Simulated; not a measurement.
# CuF3K, a composed functional: a self-consistent calculation at fixed positions

Program: an electronic-structure code (development build), plane waves with its own PAW datasets. The cell is a known structure type with other elements put in, at an estimated volume. It was generated, and needn't be a real material.

## Input

Lengths are in Å, energies in eV and positions fractional. Keys for the starting density, mixing and convergence are left out.

```yaml
crystal:
  lattice:
    - [4.169517, 0.0, 0.0]
    - [0.0, 4.169517, 0.0]
    - [0.0, 0.0, 4.169517]
  atoms:
    - { symbol: Cu, position: [0.5, 0.5, 0.5], spin: 1.0 }
    - { symbol: F, position: [0.5, 0.5, 0.0] }
    - { symbol: F, position: [0.0, 0.5, 0.5] }
    - { symbol: F, position: [0.5, 0.0, 0.5] }
    - { symbol: K, position: [0.0, 0.0, 0.0] }
kpoints:
  mp_grid: { grid: [3, 3, 3], shift: [0, 0, 0] }
magnetization:
  spin_polarized: true
scf:
  occupations: { method: methfessel_paxton, width: 0.0847 }
hamiltonian:
  pseudopotentials: { kind: paw }
  xc:
    exchange: hjs_pbesol
    correlation: pbesol
    exx: { coeff: 0.192, omega: 0.255 }
basis:
  ecutwfc: 420
```

## Result

The hybrid ran on the mesh above. Its free energy and density were then corrected to a 4×4×4 mesh, by adding the change that a PBEsol run showed between the two meshes.

- Free energy: -10525.7591 eV per cell, -2105.1518 eV per atom (its zero depends on the PAW datasets)
- Valence electrons: 49
- Spin: collinear
- Total spin moment of the cell: about 1.0 μB

Electrons near each atom are the smooth valence density's integral over a sphere (radii in Å: Cu 1.40, F 0.96, K 1.40). The spheres may overlap, only waves up to 11 Å⁻¹ are summed, and the values aren't ionic charges. The spin moments are the program's own, from other spheres that don't overlap.

| Atom | Electrons | Spin moment, μB |
|---|---|---|
| Cu 1 | 18.37 | 0.75 |
| F 2 | 6.70 | 0.09 |
| F 3 | 6.70 | 0.10 |
| F 4 | 6.70 | 0.10 |
| K 5 | 7.74 | 0.00 |

Long-wave Fourier components of the smooth valence density, as the integral over the cell of the density times exp(-iG·r), in electrons:

| h k l | d, Å | Re | Im |
|---|---|---|---|
| 0 0 1 | 4.170 | -15.9 | 0.00 |
| 0 1 0 | 4.170 | -16.0 | 0.00 |
| 1 0 0 | 4.170 | -16.0 | 0.00 |
| 0 1 1 | 2.948 | 13.8 | 0.00 |
| 0 1 -1 | 2.948 | 13.8 | 0.00 |
| 1 0 1 | 2.948 | 13.8 | 0.00 |
| 1 0 -1 | 2.948 | 13.8 | 0.00 |
| 1 1 0 | 2.948 | 13.8 | 0.00 |
| 1 -1 0 | 2.948 | 13.8 | 0.00 |
| 1 1 1 | 2.407 | 5.31 | 0.00 |
| 1 1 -1 | 2.407 | 5.31 | 0.00 |
| 1 -1 1 | 2.407 | 5.31 | 0.00 |
| 1 -1 -1 | 2.407 | 5.31 | 0.00 |
| 0 0 2 | 2.085 | 27.4 | 0.00 |

A later search on this cell and these settings reached a state 46 meV per atom lower, so the state above isn't the ground state. The atoms' spin moments are those before the correction to the finer mesh.
